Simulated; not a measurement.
# Ge2Br2Ba, PBE: a self-consistent calculation at fixed positions

Program: an electronic-structure code (development build), plane waves with its own PAW datasets. The cell is a known structure type with other elements put in, then strained and with its atoms displaced. It was generated, and needn't be a real material.

## Input

Lengths are in Å, energies in eV and positions fractional. Keys for the starting density, mixing and convergence are left out.

```yaml
crystal:
  lattice:
    - [-0.003738, 4.860043, 0.015156]
    - [4.812872, -0.003738, -0.019525]
    - [2.428442, 2.409621, -6.105032]
  atoms:
    - { symbol: Ge, position: [0.386335, 0.395375, 0.224593] }
    - { symbol: Ge, position: [0.601077, 0.618172, 0.773205] }
    - { symbol: Br, position: [0.757905, 0.253224, 0.496391] }
    - { symbol: Br, position: [0.246166, 0.741393, 0.502142] }
    - { symbol: Ba, position: [0.982045, 0.004383, 0.999654] }
kpoints:
  mp_grid: { grid: [4, 4, 3], shift: [0.5, 0.0, 0.5] }
magnetization:
  spin_polarized: false
scf:
  occupations: { method: fermi_dirac }
  lower_state_search: "off"
hamiltonian:
  pseudopotentials: { kind: paw }
  xc: pbe
basis:
  ecutwfc: 420
```

## Result

- Free energy: -20107.2399 eV per cell, -4021.4480 eV per atom (its zero depends on the PAW datasets)
- Energy extrapolated to zero smearing: -20107.1769 eV per cell
- Valence electrons: 52
- k-points at the start of the run: 24
- Spin: not polarised

Electrons near each atom are the smooth valence density's integral over a sphere (radii in Å: Ge 1.40, Br 1.40, Ba 1.40). The spheres may overlap, only waves up to 11 Å⁻¹ are summed, and the values aren't ionic charges.

| Atom | Electrons |
|---|---|
| Ge 1 | 12.58 |
| Ge 2 | 12.58 |
| Br 3 | 6.02 |
| Br 4 | 6.02 |
| Ba 5 | 7.35 |

Long-wave Fourier components of the smooth valence density, as its integral over the cell times exp(-iG·r), in electrons:

| h k l | d, Å | Re | Im |
|---|---|---|---|
| 0 0 1 | 6.103 | -0.09 | -0.01 |
| 1 0 0 | 4.525 | -12.0 | -0.06 |
| 1 0 1 | 4.506 | -11.5 | -0.13 |
| 0 1 1 | 4.489 | -11.5 | 0.48 |
| 0 1 0 | 4.465 | -12.3 | 0.59 |
| 1 -1 0 | 3.422 | 17.5 | 2.48 |
| 1 1 1 | 3.417 | 17.6 | 0.38 |
| 1 0 -1 | 3.129 | 13.0 | 0.70 |
| 0 1 2 | 3.119 | 14.1 | -0.36 |
| 1 0 2 | 3.110 | 14.4 | 0.98 |
| 0 1 -1 | 3.095 | 14.0 | -0.57 |
| 0 0 2 | 3.051 | -8.85 | -0.18 |
| 1 -1 -1 | 2.998 | 12.5 | 0.54 |
| 1 1 2 | 2.983 | 11.1 | 0.40 |

This state isn't known to be the ground state.
